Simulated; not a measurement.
# C4Nd2, PBE +U: a self-consistent calculation at fixed positions

Program: an electronic-structure code (development build), plane waves with its own PAW datasets. The cell is a known structure type with other elements put in, at an estimated volume. It was generated, and needn't be a real material.

## Input

Lengths are in Å, energies in eV and positions fractional. Keys for the starting density, mixing and convergence are left out.

```yaml
crystal:
  lattice:
    - [1.70585826, 2.95462991, 3.95377798]
    - [-1.70585826, 2.95462991, 0.0]
    - [1.70585826, 2.95462991, -3.95377798]
  atoms:
    - { symbol: C, position: [0.41665, 0.3334, 0.91665] }
    - { symbol: C, position: [0.91665, 0.3334, 0.41665] }
    - { symbol: C, position: [0.0833, 0.6667, 0.5833] }
    - { symbol: C, position: [0.5833, 0.6667, 0.0833] }
    - { symbol: Nd, position: [0.0, 0.0, 0.0], spin: 3.0 }
    - { symbol: Nd, position: [0.5, 0.0, 0.5], spin: 3.0 }
kpoints:
  mp_grid: { grid: [4, 6, 4], shift: [0.0, 0.5, 0.0] }
magnetization:
  spin_polarized: true
scf:
  occupations: { method: gaussian, width: 0.0402 }
hamiltonian:
  pseudopotentials: { kind: paw }
  xc: pbe
  hubbard:
    projectors: all-electron-ortho-atomic
    sites: [{ species: Nd, l: f, u: 7.42, j: 0.43 }]
basis:
  ecutwfc: 420
```

## Result

- Free energy: -15659.4952 eV per cell, -2609.9159 eV per atom (its zero depends on the PAW datasets)
- Energy extrapolated to zero smearing: -15659.4941 eV per cell
- Valence electrons: 44
- k-points at the start of the run: 48 (the crystal's symmetry wasn't imposed)
- Spin: collinear
- Total spin moment of the cell: about 6.0 μB

Electrons near each atom are the smooth valence density's integral over a sphere (radii in Å: C 1.06, Nd 1.40). The spheres may overlap, only waves up to 11 Å⁻¹ are summed, and the values aren't ionic charges. The spin moments are the program's own, from other spheres that don't overlap.

| Atom | Electrons | Spin moment, μB |
|---|---|---|
| C 1 | 3.50 | -0.03 |
| C 2 | 3.50 | -0.03 |
| C 3 | 3.50 | -0.03 |
| C 4 | 3.50 | -0.03 |
| Nd 5 | 11.60 | 2.98 |
| Nd 6 | 11.60 | 2.98 |

Long-wave Fourier components of the smooth valence density, as its integral over the cell times exp(-iG·r), in electrons:

| h k l | d, Å | Re | Im |
|---|---|---|---|
| 1 0 -1 | 3.954 | 5.89 | 0.00 |
| 0 1 0 | 2.955 | 8.16 | 0.00 |
| 1 0 1 | 2.955 | 8.13 | 0.00 |
| 1 1 1 | 2.955 | 8.16 | 0.00 |
| 0 0 2 | 2.367 | 12.3 | 0.00 |
| 1 1 -1 | 2.367 | 12.3 | 0.00 |
| 1 -1 -1 | 2.367 | 12.2 | 0.00 |
| 2 0 0 | 2.367 | 12.3 | 0.00 |
| 0 1 2 | 2.367 | 12.2 | 0.00 |
| 2 1 0 | 2.367 | 12.2 | 0.00 |
| 2 0 -2 | 1.977 | 9.69 | 0.00 |
| 1 -1 1 | 1.706 | 6.72 | 0.00 |
| 1 2 1 | 1.706 | 6.75 | 0.00 |
| 2 1 2 | 1.706 | 6.73 | 0.00 |

This state isn't known to be the ground state. An open f shell has many self-consistent states, and a run often ends in a higher one.
